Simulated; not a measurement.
# SbNaF6, r2SCAN: a self-consistent calculation at fixed positions

Program: an electronic-structure code (development build), plane waves with its own PAW datasets. The cell is a known structure type with other elements put in, at an estimated volume, with no exact symmetry. It was generated, and needn't be a real material.

## Input

Lengths are in Å, energies in eV and positions fractional. Keys for the starting density, mixing and convergence are left out.

```yaml
crystal:
  lattice:
    - [0.07410525, 4.28523878, 4.2811428]
    - [4.31391572, 0.0367914, 4.31845664]
    - [4.29300294, 4.30163984, 0.05770419]
  atoms:
    - { symbol: Sb, position: [0.009301, 0.997912, 0.990974] }
    - { symbol: Na, position: [0.507086, 0.497648, 0.498172] }
    - { symbol: F, position: [0.803702, 0.213963, 0.219496] }
    - { symbol: F, position: [0.219215, 0.787106, 0.233568] }
    - { symbol: F, position: [0.215436, 0.783808, 0.773333] }
    - { symbol: F, position: [0.768023, 0.216761, 0.797783] }
    - { symbol: F, position: [0.20909, 0.230762, 0.791443] }
    - { symbol: F, position: [0.753625, 0.784046, 0.240097] }
kpoints:
  mp_grid: { grid: [4, 4, 4], shift: [0.0, 0.0, 0.5] }
magnetization:
  spin_polarized: false
scf:
  occupations: { method: fermi_dirac }
  lower_state_search: "off"
hamiltonian:
  pseudopotentials: { kind: paw }
  xc: r2scan
basis:
  ecutwfc: 500
```

## Result

- Free energy: -12850.2418 eV per cell, -1606.2802 eV per atom (its zero depends on the PAW datasets)
- Energy extrapolated to zero smearing: -12850.2418 eV per cell
- Valence electrons: 66
- k-points at the start of the run: 32
- Spin: not polarised

Electrons near each atom are the smooth valence density's integral over a sphere (radii in Å: Sb 1.40, Na 1.40, F 0.96). The spheres may overlap, only waves up to 11 Å⁻¹ are summed, and the values aren't ionic charges.

| Atom | Electrons |
|---|---|
| Sb 1 | 14.27 |
| Na 2 | 8.22 |
| F 3 | 6.78 |
| F 4 | 6.75 |
| F 5 | 6.79 |
| F 6 | 6.79 |
| F 7 | 6.79 |
| F 8 | 6.73 |

Long-wave Fourier components of the smooth valence density, as its integral over the cell times exp(-iG·r), in electrons:

| h k l | d, Å | Re | Im |
|---|---|---|---|
| 1 1 1 | 4.996 | 8.82 | 0.01 |
| 0 1 0 | 4.939 | 11.6 | -0.08 |
| 0 0 1 | 4.907 | 10.5 | 0.03 |
| 1 0 0 | 4.882 | 11.0 | -0.17 |
| 1 0 1 | 4.275 | 31.3 | 0.18 |
| 1 1 0 | 4.270 | 31.1 | -1.87 |
| 0 1 1 | 4.265 | 31.3 | -2.65 |
| 1 2 1 | 3.052 | 5.38 | 0.31 |
| 1 1 2 | 3.038 | 5.37 | 0.99 |
| 2 1 1 | 3.028 | 4.99 | -2.44 |
| 0 1 -1 | 3.014 | 5.86 | -1.95 |
| 1 -1 0 | 3.001 | 6.23 | 0.89 |
| 1 0 -1 | 2.985 | 5.92 | -1.30 |
| 1 2 2 | 2.599 | -0.77 | 0.10 |

This state isn't known to be the ground state.
